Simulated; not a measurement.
# PbMnCl6, a composed functional: a self-consistent calculation at fixed positions

Program: an electronic-structure code (development build), plane waves with its own PAW datasets. The cell is a known structure type with other elements put in, at an estimated volume. It was generated, and needn't be a real material.

## Input

Lengths are in Å, energies in eV and positions fractional. Keys for the starting density, mixing and convergence are left out.

```yaml
crystal:
  lattice:
    - [3.21838004, 5.5743943, 0.0]
    - [-3.21838004, 5.5743943, 0.0]
    - [0.0, -3.71625856, 5.76549521]
  atoms:
    - { symbol: Pb, position: [0.5, 0.5, 0.5] }
    - { symbol: Mn, position: [0.0, 0.0, 0.0] }
    - { symbol: Cl, position: [0.239, 0.619, 0.76] }
    - { symbol: Cl, position: [0.902, 0.239, 0.76] }
    - { symbol: Cl, position: [0.619, 0.902, 0.76] }
    - { symbol: Cl, position: [0.761, 0.381, 0.24] }
    - { symbol: Cl, position: [0.098, 0.761, 0.24] }
    - { symbol: Cl, position: [0.381, 0.098, 0.24] }
kpoints:
  mp_grid: { grid: [4, 4, 3], shift: [0.5, 0.5, 0.0] }
magnetization:
  spin_polarized: false
scf:
  occupations: { method: fermi_dirac }
  lower_state_search: "off"
hamiltonian:
  pseudopotentials: { kind: paw }
  xc: { exchange: { pbe: 0.37, b88: 0.63 }, correlation: pbesol }
basis:
  ecutwfc: 420
```

## Result

- Free energy: -22371.3319 eV per cell, -2796.4165 eV per atom (its zero depends on the PAW datasets)
- Energy extrapolated to zero smearing: -22371.1678 eV per cell
- Valence electrons: 71
- k-points at the start of the run: 24
- Spin: not polarised

Electrons near each atom are the smooth valence density's integral over a sphere (radii in Å: Pb 1.40, Mn 1.40, Cl 1.28). The spheres may overlap, only waves up to 11 Å⁻¹ are summed, and the values aren't ionic charges.

| Atom | Electrons |
|---|---|
| Pb 1 | 11.96 |
| Mn 2 | 14.18 |
| Cl 3 | 6.17 |
| Cl 4 | 6.17 |
| Cl 5 | 6.17 |
| Cl 6 | 6.17 |
| Cl 7 | 6.17 |
| Cl 8 | 6.17 |

Long-wave Fourier components of the smooth valence density, as its integral over the cell times exp(-iG·r), in electrons:

| h k l | d, Å | Re | Im |
|---|---|---|---|
| 0 0 1 | 5.766 | 4.12 | 0.00 |
| 0 1 0 | 5.306 | 3.74 | 0.00 |
| 1 0 0 | 5.306 | 3.74 | 0.00 |
| 1 1 -1 | 5.306 | 3.74 | 0.00 |
| 0 1 -1 | 4.685 | 25.5 | 0.00 |
| 1 0 -1 | 4.685 | 25.5 | 0.00 |
| 1 1 0 | 4.685 | 25.5 | 0.00 |
| 0 1 1 | 3.417 | 17.2 | 0.00 |
| 1 0 1 | 3.417 | 17.2 | 0.00 |
| 1 1 -2 | 3.417 | 17.2 | 0.00 |
| 1 2 -1 | 3.218 | 7.54 | 0.00 |
| 1 -1 0 | 3.218 | 7.54 | 0.00 |
| 2 1 -1 | 3.218 | 7.54 | 0.00 |
| 1 1 1 | 2.939 | 2.05 | 0.00 |

This state isn't known to be the ground state.
